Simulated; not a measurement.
# NaCuO3, r2SCAN with spin-orbit coupling: a self-consistent calculation at fixed positions

Program: an electronic-structure code (development build), plane waves with its own PAW datasets. The cell is a known structure type with other elements put in, at an estimated volume. It was generated, and needn't be a real material.

## Input

Lengths are in Å, energies in eV and positions fractional. Keys for the starting density, mixing and convergence are left out.

```yaml
crystal:
  lattice:
    - [3.844827, 0.0, 0.0]
    - [0.0, 3.844827, 0.0]
    - [0.0, 0.0, 3.844827]
  atoms:
    - { symbol: Na, position: [0.0, 0.0, 0.0] }
    - { symbol: Cu, position: [0.5, 0.5, 0.5], spin: 1, spin_axis: [1.0, 0.0, 0.0] }
    - { symbol: O, position: [0.5, 0.5, 0.0] }
    - { symbol: O, position: [0.0, 0.5, 0.5] }
    - { symbol: O, position: [0.5, 0.0, 0.5] }
kpoints:
  mp_grid: { grid: [5, 5, 5], shift: [0.0, 0.0, 0.0] }
magnetization:
  noncollinear: true
  spin_orbit: true
scf:
  occupations: { method: fermi_dirac, width: 0.0241 }
hamiltonian:
  pseudopotentials: { kind: paw_fr }
  xc: r2scan
basis:
  ecutwfc: 500
```

## Result

- Free energy: -9818.0707 eV per cell, -1963.6141 eV per atom (its zero depends on the PAW datasets)
- Energy extrapolated to zero smearing: -9818.0640 eV per cell
- Valence electrons: 46
- k-points at the start of the run: 18
- Spin: spinor wavefunctions
- Total spin moment of the cell: about (2.4, 0.0, 0.0) μB

Electrons near each atom are the smooth valence density's integral over a sphere (radii in Å: Na 1.40, Cu 1.40, O 0.95). The spheres may overlap, only waves up to 11 Å⁻¹ are summed, and the values aren't ionic charges. The spin moments are the program's own, under a smooth weight round each atom that overlaps its neighbours', so an atom can show some of a neighbour's spin and they needn't add up to the total.

| Atom | Electrons | Spin moment (x, y, z), μB |
|---|---|---|
| Na 1 | 8.14 | 0.00, 0.00, 0.00 |
| Cu 2 | 19.66 | 0.47, 0.00, 0.00 |
| O 3 | 5.50 | 0.69, 0.00, 0.00 |
| O 4 | 5.50 | 0.68, 0.00, 0.00 |
| O 5 | 5.50 | 0.69, 0.00, 0.00 |

Long-wave Fourier components of the smooth valence density, as its integral over the cell times exp(-iG·r), in electrons:

| h k l | d, Å | Re | Im |
|---|---|---|---|
| 0 0 1 | 3.845 | -13.4 | 0.00 |
| 0 1 0 | 3.845 | -13.4 | 0.00 |
| 1 0 0 | 3.845 | -13.4 | 0.00 |
| 0 1 1 | 2.719 | 15.9 | 0.00 |
| 0 1 -1 | 2.719 | 15.9 | 0.00 |
| 1 0 1 | 2.719 | 15.9 | 0.00 |
| 1 0 -1 | 2.719 | 15.9 | 0.00 |
| 1 1 0 | 2.719 | 15.9 | 0.00 |
| 1 -1 0 | 2.719 | 15.9 | 0.00 |
| 1 1 1 | 2.220 | 3.64 | 0.00 |
| 1 1 -1 | 2.220 | 3.64 | 0.00 |
| 1 -1 1 | 2.220 | 3.64 | 0.00 |
| 1 -1 -1 | 2.220 | 3.64 | 0.00 |
| 0 0 2 | 1.922 | 24.5 | 0.00 |

A later search on this cell and these settings reached a state 7.5 meV per atom lower, so the state above isn't the ground state.
